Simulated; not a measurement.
# EuIn2As2, PBE: a self-consistent calculation at fixed positions

Program: an electronic-structure code (development build), plane waves with its own PAW datasets. The cell is strained, with displaced atoms. It was generated, and needn't be a real material.

## Input

Lengths are in Å, energies in eV and positions fractional. Keys for the starting density, mixing and convergence are left out.

```yaml
crystal:
  lattice:
    - [2.100026, 3.599134, 0.039443]
    - [-2.074206, 3.584227, 0.017497]
    - [0.037232, -2.32579, 8.713128]
  atoms:
    - { symbol: Eu, position: [0.47999, 0.499164, 0.495529] }
    - { symbol: In, position: [0.70013, 0.68909, 0.120553] }
    - { symbol: In, position: [0.323726, 0.267906, 0.885979] }
    - { symbol: As, position: [0.073109, 0.100472, 0.288596] }
    - { symbol: As, position: [0.914314, 0.916192, 0.706352] }
kpoints:
  mp_grid: { grid: [5, 5, 2], shift: [0.0, 0.5, 0.5] }
magnetization:
  spin_polarized: false
scf:
  occupations: { method: fermi_dirac }
  lower_state_search: "off"
hamiltonian:
  pseudopotentials: { kind: paw }
  xc: pbe
basis:
  ecutwfc: 420
```

## Result

- Free energy: -29670.6692 eV per cell, -5934.1338 eV per atom (its zero depends on the PAW datasets)
- Energy extrapolated to zero smearing: -29670.2319 eV per cell
- Valence electrons: 73
- k-points at the start of the run: 25
- Spin: not polarised

Electrons near each atom are the smooth valence density's integral over a sphere (radii in Å: Eu 1.40, In 1.40, As 1.40). The spheres may overlap, only waves up to 11 Å⁻¹ are summed, and the values aren't ionic charges.

| Atom | Electrons |
|---|---|
| Eu 1 | 14.73 |
| In 2 | 11.40 |
| In 3 | 11.38 |
| As 4 | 14.11 |
| As 5 | 14.07 |

Long-wave Fourier components of the smooth valence density, as the integral over the cell of the density times exp(-iG·r), in electrons:

| h k l | d, Å | Re | Im |
|---|---|---|---|
| 0 0 1 | 8.731 | -5.06 | -0.91 |
| 0 0 2 | 4.365 | -6.86 | -0.06 |
| 1 0 0 | 3.594 | 2.20 | -0.12 |
| 0 1 0 | 3.564 | 3.50 | -1.62 |
| 1 1 -1 | 3.550 | 2.00 | -1.88 |
| 1 1 0 | 3.477 | 7.58 | 0.47 |
| 1 0 -1 | 3.474 | 0.71 | 2.01 |
| 0 1 -1 | 3.470 | 3.79 | -2.87 |
| 1 0 1 | 3.191 | 0.92 | 0.24 |
| 0 1 1 | 3.152 | 1.83 | 1.74 |
| 1 1 -2 | 3.128 | 0.31 | 2.35 |
| 1 1 1 | 2.984 | -43.9 | -2.16 |
| 0 1 -2 | 2.967 | -43.9 | -0.41 |
| 1 0 -2 | 2.955 | -43.6 | -0.33 |

This state isn't known to be the ground state. Spin polarisation was switched off, and a magnetic state may lie much lower.
